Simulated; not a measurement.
# RuV, PBE0: a self-consistent calculation at fixed positions

Program: an electronic-structure code (development build), plane waves with its own PAW datasets. The cell matches entry 1527761 of the Crystallography Open Database, at 0.981 times its volume per atom.

## Input

Lengths are in Å, energies in eV and positions fractional. Keys for the starting density, mixing and convergence are left out.

```yaml
crystal:
  lattice:
    - [2.971142, 0.0, 0.0]
    - [0.0, 2.971142, 0.0]
    - [0.0, 0.0, 2.971142]
  atoms:
    - { symbol: Ru, position: [0.0, 0.0, 0.0] }
    - { symbol: V, position: [0.5, 0.5, 0.5] }
kpoints:
  mp_grid: { grid: [4, 4, 4], shift: [0, 0, 0] }
magnetization:
  spin_polarized: false
scf:
  occupations: { method: fermi_dirac }
hamiltonian:
  pseudopotentials: { kind: paw }
  xc: pbe0
basis:
  ecutwfc: 420
```

## Result

The hybrid ran on the mesh above. Its free energy and density were then corrected to a 6×6×6 mesh, by adding the change that a PBE run showed between the two meshes.

- Free energy: -8791.4949 eV per cell, -4395.7475 eV per atom (its zero depends on the PAW datasets)
- Valence electrons: 29
- k-points at the start of the run: 10
- Spin: not polarised

Electrons near each atom are the smooth valence density's integral over a sphere (radii in Å: Ru 1.40, V 1.40). The spheres may overlap, only waves up to 11 Å⁻¹ are summed, and the values aren't ionic charges.

| Atom | Electrons |
|---|---|
| Ru 1 | 15.48 |
| V 2 | 12.63 |

Long-wave Fourier components of the smooth valence density, as its integral over the cell times exp(-iG·r), in electrons:

| h k l | d, Å | Re | Im |
|---|---|---|---|
| 0 0 1 | 2.971 | 1.32 | 0.00 |
| 0 1 0 | 2.971 | 1.32 | 0.00 |
| 1 0 0 | 2.971 | 1.32 | 0.00 |
| 0 1 1 | 2.101 | 12.1 | 0.00 |
| 0 1 -1 | 2.101 | 12.1 | 0.00 |
| 1 0 1 | 2.101 | 12.1 | 0.00 |
| 1 0 -1 | 2.101 | 12.1 | 0.00 |
| 1 1 0 | 2.101 | 12.1 | 0.00 |
| 1 -1 0 | 2.101 | 12.1 | 0.00 |
| 1 1 1 | 1.715 | -0.35 | 0.00 |
| 1 1 -1 | 1.715 | -0.35 | 0.00 |
| 1 -1 1 | 1.715 | -0.35 | 0.00 |
| 1 -1 -1 | 1.715 | -0.35 | 0.00 |
| 0 0 2 | 1.486 | 6.53 | 0.00 |

This state isn't known to be the ground state.
